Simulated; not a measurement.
# Mn2Sn3, HSE06: a self-consistent calculation at fixed positions

Program: an electronic-structure code (development build), plane waves with its own PAW datasets. The cell is a crystal's, with a point defect. It was generated, and needn't be a real material.

## Input

Lengths are in Å, energies in eV and positions fractional. Keys for the starting density, mixing and convergence are left out.

```yaml
crystal:
  lattice:
    - [-3.334359, 3.332432, 2.719064]
    - [3.332866, -3.330681, 2.715098]
    - [3.332889, 3.32921, -2.716924]
  atoms:
    - { symbol: Mn, position: [0.262368, 0.25093, 0.979743], spin: 4.5 }
    - { symbol: Mn, position: [0.808234, 0.786687, 0.065239], spin: -4.5 }
    - { symbol: Sn, position: [0.614383, 0.13804, 0.819084] }
    - { symbol: Sn, position: [0.216322, 0.36018, 0.53929] }
    - { symbol: Sn, position: [0.781015, 0.656009, 0.495204] }
kpoints:
  mp_grid: { grid: [3, 3, 2], shift: [0, 0, 0] }
magnetization:
  spin_polarized: true
scf:
  occupations: { method: fermi_dirac, width: 0.0356 }
hamiltonian:
  pseudopotentials: { kind: paw }
  xc: hse06
basis:
  ecutwfc: 420
```

## Result

The hybrid ran on the mesh above. Its free energy and density were then corrected to a 4×4×4 mesh, by adding the change that a PBE run showed between the two meshes.

- Free energy: -25879.1735 eV per cell, -5175.8347 eV per atom (its zero depends on the PAW datasets)
- Valence electrons: 72
- k-points at the start of the run: 10
- Spin: collinear
- Total spin moment of the cell: about -0.3 μB

Electrons near each atom are the smooth valence density's integral over a sphere (radii in Å: Mn 1.40, Sn 1.40). The spheres may overlap, only waves up to 11 Å⁻¹ are summed, and the values aren't ionic charges. The spin moments are the program's own, from other spheres that don't overlap.

| Atom | Electrons | Spin moment, μB |
|---|---|---|
| Mn 1 | 14.29 | 3.97 |
| Mn 2 | 14.13 | -4.10 |
| Sn 3 | 12.22 | -0.01 |
| Sn 4 | 12.36 | 0.00 |
| Sn 5 | 12.36 | 0.00 |

Long-wave Fourier components of the smooth valence density, as its integral over the cell times exp(-iG·r), in electrons:

| h k l | d, Å | Re | Im |
|---|---|---|---|
| 1 -1 0 | 4.713 | 28.8 | -3.37 |
| 0 0 1 | 4.711 | 7.26 | 8.83 |
| 1 0 -1 | 4.213 | -7.07 | 9.27 |
| 1 0 0 | 4.212 | -0.17 | 6.03 |
| 0 1 0 | 4.211 | -2.96 | -7.60 |
| 0 1 -1 | 4.210 | 1.82 | -8.90 |
| 1 -1 -1 | 3.333 | 6.68 | 6.49 |
| 1 -1 1 | 3.331 | 4.35 | -12.9 |
| 1 1 -1 | 2.717 | 2.04 | 7.75 |
| 2 -1 -1 | 2.615 | -15.8 | -8.85 |
| 2 -1 0 | 2.614 | 21.5 | -3.88 |
| 1 0 -2 | 2.613 | 6.17 | 2.09 |
| 1 -2 0 | 2.613 | -16.4 | -7.51 |
| 0 1 1 | 2.613 | 23.5 | -1.55 |

This state isn't known to be the ground state.
